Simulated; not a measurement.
# Se2Cu3Cl2O6, LDA: a self-consistent calculation at fixed positions

Program: an electronic-structure code (development build), plane waves with its own PAW datasets. The cell is disordered. It was generated, and needn't be a real material.

## Input

Lengths are in Å, energies in eV and positions fractional. Keys for the starting density, mixing and convergence are left out.

```yaml
crystal:
  lattice:
    - [6.343482, -0.35726, 0.81349]
    - [0.203857, 5.878542, -0.298501]
    - [0.724934, -0.017827, 5.859273]
  atoms:
    - { symbol: Se, position: [0.597085, 0.489023, 0.674334] }
    - { symbol: Se, position: [0.624724, 0.238975, 0.05636] }
    - { symbol: Cu, position: [0.980405, 0.937693, 0.073961] }
    - { symbol: Cu, position: [0.263503, 0.606978, 0.427261] }
    - { symbol: Cu, position: [0.140172, 0.456661, 0.930354] }
    - { symbol: Cl, position: [0.418965, 0.821931, 0.999507] }
    - { symbol: Cl, position: [0.00238, 0.218535, 0.566086] }
    - { symbol: O, position: [0.663911, 0.649086, 0.166171] }
    - { symbol: O, position: [0.395684, 0.132072, 0.781717] }
    - { symbol: O, position: [0.372927, 0.026431, 0.361585] }
    - { symbol: O, position: [0.855379, 0.443998, 0.303397] }
    - { symbol: O, position: [0.702372, 0.142391, 0.422253] }
    - { symbol: O, position: [0.53801, 0.866224, 0.568543] }
kpoints:
  mp_grid: { grid: [3, 3, 3], shift: [0.0, 0.0, 0.5] }
magnetization:
  spin_polarized: false
scf:
  occupations: { method: fermi_dirac, width: 0.0155 }
  lower_state_search: "off"
hamiltonian:
  pseudopotentials: { kind: paw }
  xc: lda
basis:
  ecutwfc: 420
```

## Result

- Free energy: -35822.2696 eV per cell, -2755.5592 eV per atom (its zero depends on the PAW datasets)
- Energy extrapolated to zero smearing: -35822.2655 eV per cell
- Valence electrons: 139
- k-points at the start of the run: 14
- Spin: not polarised

Electrons near each atom are the smooth valence density's integral over a sphere (radii in Å: Se 1.40, Cu 1.40, Cl 1.28, O 0.95). The spheres may overlap, only waves up to 11 Å⁻¹ are summed, and the values aren't ionic charges.

| Atom | Electrons |
|---|---|
| Se 1 | 14.51 |
| Se 2 | 14.44 |
| Cu 3 | 17.82 |
| Cu 4 | 17.85 |
| Cu 5 | 17.93 |
| Cl 6 | 5.99 |
| Cl 7 | 5.96 |
| O 8 | 5.24 |
| O 9 | 5.25 |
| O 10 | 5.21 |
| O 11 | 5.26 |
| O 12 | 5.23 |
| O 13 | 5.19 |

Long-wave Fourier components of the smooth valence density, as its integral over the cell times exp(-iG·r), in electrons:

| h k l | d, Å | Re | Im |
|---|---|---|---|
| 1 0 0 | 6.205 | -8.66 | -5.25 |
| 0 1 0 | 5.882 | -15.9 | -5.37 |
| 0 0 1 | 5.714 | 11.5 | -7.22 |
| 1 0 1 | 4.841 | 23.4 | -4.87 |
| 1 -1 0 | 4.304 | -12.1 | 9.33 |
| 1 1 0 | 4.235 | 18.4 | 12.3 |
| 0 1 -1 | 4.191 | 1.11 | 4.56 |
| 0 1 1 | 4.012 | 18.8 | -20.0 |
| 1 -1 1 | 3.832 | 7.82 | -2.35 |
| 1 0 -1 | 3.766 | 12.5 | 14.4 |
| 1 1 1 | 3.650 | 2.28 | 4.81 |
| 1 1 -1 | 3.199 | -10.7 | 25.7 |
| 1 -1 -1 | 3.145 | 11.5 | -17.9 |
| 2 0 0 | 3.102 | 4.22 | -22.0 |

This state isn't known to be the ground state.
